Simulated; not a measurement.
# Ag2In4, LDA: a self-consistent calculation at fixed positions

Program: an electronic-structure code (development build), plane waves with its own PAW datasets. The cell is strained, with displaced atoms. It was generated, and needn't be a real material.

## Input

Lengths are in Å, energies in eV and positions fractional. Keys for the starting density, mixing and convergence are left out.

```yaml
crystal:
  lattice:
    - [0.016144, -0.001188, 5.557222]
    - [3.377326, -3.360063, 2.789233]
    - [3.369926, 3.368808, -2.769445]
  atoms:
    - { symbol: Ag, position: [0.261763, 0.996316, 0.987929] }
    - { symbol: Ag, position: [0.7572, 0.995855, 0.00221] }
    - { symbol: In, position: [0.662261, 0.502486, 0.811858] }
    - { symbol: In, position: [0.181414, 0.171265, 0.523758] }
    - { symbol: In, position: [0.345907, 0.494659, 0.180952] }
    - { symbol: In, position: [0.828772, 0.826343, 0.511931] }
kpoints:
  mp_grid: { grid: [4, 4, 4], shift: [0.5, 0.0, 0.0] }
magnetization:
  spin_polarized: false
scf:
  occupations: { method: cold, width: 0.0452 }
  lower_state_search: "off"
hamiltonian:
  pseudopotentials: { kind: paw }
  xc: lda
basis:
  ecutwfc: 420
```

## Result

- Free energy: -36745.1962 eV per cell, -6124.1994 eV per atom (its zero depends on the PAW datasets)
- Energy extrapolated to zero smearing: -36745.1961 eV per cell
- Valence electrons: 90
- k-points at the start of the run: 32
- Spin: not polarised

Electrons near each atom are the smooth valence density's integral over a sphere (radii in Å: Ag 1.40, In 1.40). The spheres may overlap, only waves up to 11 Å⁻¹ are summed, and the values aren't ionic charges.

| Atom | Electrons |
|---|---|
| Ag 1 | 18.25 |
| Ag 2 | 18.24 |
| In 3 | 11.49 |
| In 4 | 11.50 |
| In 5 | 11.48 |
| In 6 | 11.49 |

Long-wave Fourier components of the smooth valence density, as its integral over the cell times exp(-iG·r), in electrons:

| h k l | d, Å | Re | Im |
|---|---|---|---|
| 0 0 1 | 4.770 | 19.7 | 3.45 |
| 0 1 0 | 4.758 | 21.0 | 0.67 |
| 1 1 0 | 4.302 | -1.58 | 0.12 |
| 1 1 -1 | 4.285 | -2.27 | 1.49 |
| 1 0 0 | 4.284 | -2.35 | 0.02 |
| 1 0 -1 | 4.277 | -0.44 | -1.08 |
| 0 1 1 | 3.374 | 13.0 | 2.06 |
| 0 1 -1 | 3.364 | 12.7 | -1.09 |
| 2 1 -1 | 2.779 | 4.47 | 2.84 |
| 1 1 1 | 2.658 | 22.1 | -1.04 |
| 1 2 0 | 2.654 | -20.4 | 0.28 |
| 1 0 1 | 2.652 | -18.0 | 0.81 |
| 1 2 -1 | 2.648 | 19.7 | 1.09 |
| 1 0 -2 | 2.647 | 17.5 | 0.67 |

This state isn't known to be the ground state.
